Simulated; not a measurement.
# In2LiRu, PBE: a self-consistent calculation at fixed positions

Program: an electronic-structure code (development build), plane waves with its own PAW datasets. The cell is strained, with displaced atoms. It was generated, and needn't be a real material.

## Input

Lengths are in Å, energies in eV and positions fractional. Keys for the starting density, mixing and convergence are left out.

```yaml
crystal:
  lattice:
    - [0.007202, 3.281139, 3.323202]
    - [3.290465, 0.028859, 3.301545]
    - [3.248362, 3.217379, 0.070963]
  atoms:
    - { symbol: In, position: [0.248402, 0.197662, 0.286835] }
    - { symbol: In, position: [0.808418, 0.861326, 0.587911] }
    - { symbol: Li, position: [0.956249, 0.027784, 0.948092] }
    - { symbol: Ru, position: [0.4267, 0.503508, 0.468649] }
kpoints:
  mp_grid: { grid: [5, 5, 5], shift: [0.0, 0.5, 0.0] }
magnetization:
  spin_polarized: false
scf:
  occupations: { method: fermi_dirac }
  lower_state_search: "off"
hamiltonian:
  pseudopotentials: { kind: paw }
  xc: pbe
basis:
  ecutwfc: 420
```

## Result

- Free energy: -17277.3184 eV per cell, -4319.3296 eV per atom (its zero depends on the PAW datasets)
- Energy extrapolated to zero smearing: -17277.2863 eV per cell
- Valence electrons: 45
- k-points at the start of the run: 63
- Spin: not polarised

Electrons near each atom are the smooth valence density's integral over a sphere (radii in Å: In 1.40, Li 1.40, Ru 1.40). The spheres may overlap, only waves up to 11 Å⁻¹ are summed, and the values aren't ionic charges.

| Atom | Electrons |
|---|---|
| In 1 | 11.75 |
| In 2 | 11.87 |
| Li 3 | 3.03 |
| Ru 4 | 15.31 |

Long-wave Fourier components of the smooth valence density, as its integral over the cell times exp(-iG·r), in electrons:

| h k l | d, Å | Re | Im |
|---|---|---|---|
| 1 1 1 | 3.804 | -8.82 | -6.12 |
| 1 0 0 | 3.793 | -5.05 | -5.27 |
| 0 1 0 | 3.759 | -0.85 | -1.76 |
| 0 0 1 | 3.695 | -18.8 | -5.53 |
| 1 1 0 | 3.276 | -0.15 | 9.12 |
| 0 1 1 | 3.265 | -3.53 | -1.22 |
| 1 0 1 | 3.234 | -4.45 | 4.37 |
| 2 1 1 | 2.335 | 15.6 | 5.82 |
| 1 2 1 | 2.330 | 16.9 | 3.07 |
| 1 -1 0 | 2.311 | 18.5 | 4.07 |
| 1 0 -1 | 2.295 | 15.0 | -2.43 |
| 1 1 2 | 2.285 | 14.7 | 10.3 |
| 0 1 -1 | 2.269 | 12.1 | -4.80 |
| 2 2 1 | 1.994 | 4.84 | -6.48 |

This state isn't known to be the ground state.
